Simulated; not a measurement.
# BrPd2Ge2, PBE: a self-consistent calculation at fixed positions

Program: an electronic-structure code (development build), plane waves with its own PAW datasets. The cell is a known structure type with other elements put in, at an estimated volume. It was generated, and needn't be a real material.

## Input

Lengths are in Å, energies in eV and positions fractional. Keys for the starting density, mixing and convergence are left out.

```yaml
crystal:
  lattice:
    - [0.0, 4.30907, 0.0]
    - [4.30907, 0.0, 0.0]
    - [2.154535, 2.154535, -5.068549]
  atoms:
    - { symbol: Br, position: [0.0, 0.0, 0.0] }
    - { symbol: Pd, position: [0.75, 0.25, 0.5] }
    - { symbol: Pd, position: [0.25, 0.75, 0.5] }
    - { symbol: Ge, position: [0.375, 0.375, 0.25] }
    - { symbol: Ge, position: [0.625, 0.625, 0.75] }
kpoints:
  mp_grid: { grid: [5, 5, 4], shift: [0.5, 0.5, 0.5] }
magnetization:
  spin_polarized: false
scf:
  occupations: { method: fermi_dirac }
  lower_state_search: "off"
hamiltonian:
  pseudopotentials: { kind: paw }
  xc: pbe
basis:
  ecutwfc: 420
```

## Result

- Free energy: -25319.5835 eV per cell, -5063.9167 eV per atom (its zero depends on the PAW datasets)
- Energy extrapolated to zero smearing: -25319.5444 eV per cell
- Valence electrons: 71
- k-points at the start of the run: 30
- Spin: not polarised

Electrons near each atom are the smooth valence density's integral over a sphere (radii in Å: Br 1.40, Pd 1.40, Ge 1.40). The spheres may overlap, only waves up to 11 Å⁻¹ are summed, and the values aren't ionic charges.

| Atom | Electrons |
|---|---|
| Br 1 | 5.99 |
| Pd 2 | 17.39 |
| Pd 3 | 17.39 |
| Ge 4 | 13.05 |
| Ge 5 | 13.05 |

Long-wave Fourier components of the smooth valence density, as its integral over the cell times exp(-iG·r), in electrons:

| h k l | d, Å | Re | Im |
|---|---|---|---|
| 0 0 1 | 5.069 | -25.4 | 0.00 |
| 0 1 0 | 3.966 | -11.3 | 0.00 |
| 0 1 1 | 3.966 | -11.3 | 0.00 |
| 1 0 0 | 3.966 | -11.3 | 0.00 |
| 1 0 1 | 3.966 | -11.3 | 0.00 |
| 1 1 1 | 3.047 | -1.19 | 0.00 |
| 1 -1 0 | 3.047 | -1.19 | 0.00 |
| 0 1 2 | 2.659 | 14.8 | 0.00 |
| 0 1 -1 | 2.659 | 14.8 | 0.00 |
| 1 0 2 | 2.659 | 14.8 | 0.00 |
| 1 0 -1 | 2.659 | 14.8 | 0.00 |
| 1 1 0 | 2.611 | 22.7 | 0.00 |
| 1 1 2 | 2.611 | 22.7 | 0.00 |
| 1 -1 1 | 2.611 | 22.7 | 0.00 |

This state isn't known to be the ground state.
